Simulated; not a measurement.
# Pt3PbRb, r2SCAN: a self-consistent calculation at fixed positions

Program: an electronic-structure code (development build), plane waves with its own PAW datasets. The cell is a known structure type with other elements put in, at an estimated volume. It was generated, and needn't be a real material.

## Input

Lengths are in Å, energies in eV and positions fractional. Keys for the starting density, mixing and convergence are left out.

```yaml
crystal:
  lattice:
    - [5.185852, 0.0, 0.0]
    - [0.0, 5.185852, 0.0]
    - [0.0, 0.0, 5.185852]
  atoms:
    - { symbol: Pt, position: [0.0, 0.5, 0.5] }
    - { symbol: Pt, position: [0.5, 0.0, 0.5] }
    - { symbol: Pt, position: [0.5, 0.5, 0.0] }
    - { symbol: Pb, position: [0.5, 0.5, 0.5] }
    - { symbol: Rb, position: [0.0, 0.0, 0.0] }
kpoints:
  mp_grid: { grid: [4, 4, 4], shift: [0.5, 0.5, 0.5] }
magnetization:
  spin_polarized: false
scf:
  occupations: { method: fermi_dirac }
  lower_state_search: "off"
hamiltonian:
  pseudopotentials: { kind: paw }
  xc: r2scan
basis:
  ecutwfc: 500
```

## Result

- Free energy: -52805.9666 eV per cell, -10561.1933 eV per atom (its zero depends on the PAW datasets)
- Energy extrapolated to zero smearing: -52805.9107 eV per cell
- Valence electrons: 77
- k-points at the start of the run: 4
- Spin: not polarised

Electrons near each atom are the smooth valence density's integral over a sphere (radii in Å: Pt 1.40, Pb 1.40, Rb 1.40). The spheres may overlap, only waves up to 11 Å⁻¹ are summed, and the values aren't ionic charges.

| Atom | Electrons |
|---|---|
| Pt 1 | 16.86 |
| Pt 2 | 16.86 |
| Pt 3 | 16.86 |
| Pb 4 | 12.46 |
| Rb 5 | 7.46 |

Long-wave Fourier components of the smooth valence density, as its integral over the cell times exp(-iG·r), in electrons:

| h k l | d, Å | Re | Im |
|---|---|---|---|
| 0 0 1 | 5.186 | -19.4 | 0.00 |
| 0 1 0 | 5.186 | -19.4 | 0.00 |
| 1 0 0 | 5.186 | -19.4 | 0.00 |
| 0 1 1 | 3.667 | 1.29 | 0.00 |
| 0 1 -1 | 3.667 | 1.29 | 0.00 |
| 1 0 1 | 3.667 | 1.29 | 0.00 |
| 1 0 -1 | 3.667 | 1.29 | 0.00 |
| 1 1 0 | 3.667 | 1.29 | 0.00 |
| 1 -1 0 | 3.667 | 1.29 | 0.00 |
| 1 1 1 | 2.994 | 29.3 | 0.00 |
| 1 1 -1 | 2.994 | 29.3 | 0.00 |
| 1 -1 1 | 2.994 | 29.3 | 0.00 |
| 1 -1 -1 | 2.994 | 29.3 | 0.00 |
| 0 0 2 | 2.593 | 37.7 | 0.00 |

This state isn't known to be the ground state.
